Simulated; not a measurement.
# Rb8Na7LiS8, r2SCAN: a self-consistent calculation at fixed positions

Program: an electronic-structure code (development build), plane waves with its own PAW datasets. The cell is a crystal's, with a point defect. It was generated, and needn't be a real material.

## Input

Lengths are in Å, energies in eV and positions fractional. Keys for the starting density, mixing and convergence are left out.

```yaml
crystal:
  lattice:
    - [4.637854, 4.643543, -7.442188]
    - [0.047449, 9.21605, -0.014654]
    - [4.568402, 0.011931, 7.406453]
  atoms:
    - { symbol: Rb, position: [0.167024, 0.164412, 0.807647] }
    - { symbol: Rb, position: [0.180543, 0.651866, 0.826704] }
    - { symbol: Rb, position: [0.665992, 0.4296, 0.30484] }
    - { symbol: Rb, position: [0.683563, 0.928534, 0.320675] }
    - { symbol: Rb, position: [0.073626, 0.471336, 0.437997] }
    - { symbol: Rb, position: [0.031673, 0.977786, 0.427671] }
    - { symbol: Rb, position: [0.575188, 0.208433, 0.921837] }
    - { symbol: Rb, position: [0.598022, 0.689972, 0.955536] }
    - { symbol: Na, position: [0.984396, 0.999007, 0.984075] }
    - { symbol: Na, position: [0.967643, 0.542045, 0.978005] }
    - { symbol: Na, position: [0.490892, 0.258941, 0.507382] }
    - { symbol: Na, position: [0.492904, 0.780799, 0.49703] }
    - { symbol: Li, position: [0.26617, 0.102449, 0.230664] }
    - { symbol: Na, position: [0.281953, 0.608576, 0.273998] }
    - { symbol: Na, position: [0.729366, 0.399452, 0.741864] }
    - { symbol: Na, position: [0.75604, 0.860764, 0.736494] }
    - { symbol: S, position: [0.402586, 0.020115, 0.616032] }
    - { symbol: S, position: [0.370801, 0.554278, 0.605241] }
    - { symbol: S, position: [0.888906, 0.305272, 0.094112] }
    - { symbol: S, position: [0.886354, 0.809791, 0.112194] }
    - { symbol: S, position: [0.347085, 0.344111, 0.136054] }
    - { symbol: S, position: [0.343784, 0.820046, 0.156016] }
    - { symbol: S, position: [0.850986, 0.036576, 0.6418] }
    - { symbol: S, position: [0.83128, 0.586211, 0.618466] }
kpoints:
  mp_grid: { grid: [3, 3, 3], shift: [0.0, 0.0, 0.0] }
magnetization:
  spin_polarized: false
scf:
  occupations: { method: fermi_dirac }
  lower_state_search: "off"
hamiltonian:
  pseudopotentials: { kind: paw }
  xc: r2scan
basis:
  ecutwfc: 500
```

## Result

- Free energy: -44124.6727 eV per cell, -1838.5280 eV per atom (its zero depends on the PAW datasets)
- Energy extrapolated to zero smearing: -44124.6727 eV per cell
- Valence electrons: 186
- k-points at the start of the run: 14
- Spin: not polarised

Electrons near each atom are the smooth valence density's integral over a sphere (radii in Å: Rb 1.40, Na 1.40, Li 1.40, S 1.32). The spheres may overlap, only waves up to 11 Å⁻¹ are summed, and the values aren't ionic charges.

| Atom | Electrons |
|---|---|
| Rb 1 | 7.47 |
| Rb 2 | 7.51 |
| Rb 3 | 7.49 |
| Rb 4 | 7.51 |
| Rb 5 | 7.49 |
| Rb 6 | 7.50 |
| Rb 7 | 7.49 |
| Rb 8 | 7.49 |
| Na 9 | 8.36 |
| Na 10 | 8.34 |
| Na 11 | 8.32 |
| Na 12 | 8.52 |
| Li 13 | 2.45 |
| Na 14 | 8.43 |
| Na 15 | 8.33 |
| Na 16 | 8.47 |
| S 17 | 5.33 |
| S 18 | 5.34 |
| S 19 | 5.30 |
| S 20 | 5.34 |
| S 21 | 5.30 |
| S 22 | 5.34 |
| S 23 | 5.38 |
| S 24 | 5.36 |

Long-wave Fourier components of the smooth valence density, as the integral over the cell of the density times exp(-iG·r), in electrons:

| h k l | d, Å | Re | Im |
|---|---|---|---|
| 1 1 0 | 7.979 | 3.96 | 8.08 |
| 0 1 0 | 7.906 | -5.31 | 9.63 |
| 1 0 0 | 7.830 | -1.68 | 10.7 |
| 0 0 1 | 7.787 | -2.18 | 7.00 |
| 1 0 -1 | 7.420 | 31.6 | -0.19 |
| 0 1 1 | 6.328 | 1.52 | 2.90 |
| 1 1 -1 | 6.315 | -0.87 | 5.48 |
| 1 1 1 | 5.043 | 4.24 | -8.40 |
| 0 1 -1 | 5.000 | -5.68 | -4.41 |
| 2 1 -1 | 4.836 | 2.60 | 1.70 |
| 1 -1 -1 | 4.809 | -6.17 | -9.49 |
| 1 2 0 | 4.608 | 4.66 | -2.56 |
| 1 0 1 | 4.591 | 5.93 | 6.51 |
| 2 1 0 | 4.562 | 3.97 | -3.90 |

This state isn't known to be the ground state.
